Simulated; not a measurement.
# Nd2Se2, PBE: a self-consistent calculation at fixed positions

Program: an electronic-structure code (development build), plane waves with its own PAW datasets. The cell is strained, with displaced atoms. It was generated, and needn't be a real material.

## Input

Lengths are in Å, energies in eV and positions fractional. Keys for the starting density, mixing and convergence are left out.

```yaml
crystal:
  lattice:
    - [-2.960763, 0.115165, 2.966052]
    - [2.845939, -0.145944, 2.851228]
    - [-0.261109, 5.950955, -0.030779]
  atoms:
    - { symbol: Nd, position: [0.003324, 0.00772, 0.994181] }
    - { symbol: Nd, position: [0.526898, 0.494508, 0.490032] }
    - { symbol: Se, position: [0.017585, 0.96975, 0.501317] }
    - { symbol: Se, position: [0.505423, 0.468853, 0.025537] }
kpoints:
  mp_grid: { grid: [4, 5, 3], shift: [0.5, 0.0, 0.0] }
magnetization:
  spin_polarized: false
scf:
  occupations: { method: fermi_dirac }
  lower_state_search: "off"
hamiltonian:
  pseudopotentials: { kind: paw }
  xc: pbe
basis:
  ecutwfc: 420
```

## Result

- Free energy: -25604.4273 eV per cell, -6401.1068 eV per atom (its zero depends on the PAW datasets)
- Energy extrapolated to zero smearing: -25603.8518 eV per cell
- Valence electrons: 60
- k-points at the start of the run: 30
- Spin: not polarised

Electrons near each atom are the smooth valence density's integral over a sphere (radii in Å: Nd 1.40, Se 1.40). The spheres may overlap, only waves up to 11 Å⁻¹ are summed, and the values aren't ionic charges.

| Atom | Electrons |
|---|---|
| Nd 1 | 11.61 |
| Nd 2 | 11.62 |
| Se 3 | 15.21 |
| Se 4 | 15.24 |

Long-wave Fourier components of the smooth valence density, as the integral over the cell of the density times exp(-iG·r), in electrons:

| h k l | d, Å | Re | Im |
|---|---|---|---|
| 0 0 1 | 5.933 | -0.17 | -2.48 |
| 1 0 0 | 4.186 | 0.06 | 0.37 |
| 0 1 0 | 4.021 | 0.01 | -0.82 |
| 1 0 1 | 3.513 | -8.04 | 3.05 |
| 0 1 -1 | 3.444 | -7.41 | -7.39 |
| 1 0 -1 | 3.335 | -8.51 | -2.43 |
| 0 1 1 | 3.224 | -8.37 | -1.87 |
| 0 0 2 | 2.966 | 34.0 | -2.31 |
| 1 1 0 | 2.907 | 33.7 | 1.29 |
| 1 -1 0 | 2.893 | 32.9 | -6.66 |
| 1 -1 1 | 2.697 | -0.24 | 0.36 |
| 1 1 -1 | 2.624 | -0.39 | 2.78 |
| 1 1 1 | 2.597 | 0.04 | -0.50 |
| 1 -1 -1 | 2.514 | 0.56 | 3.40 |

This state isn't known to be the ground state. Spin polarisation was switched off, and a magnetic state may lie much lower.
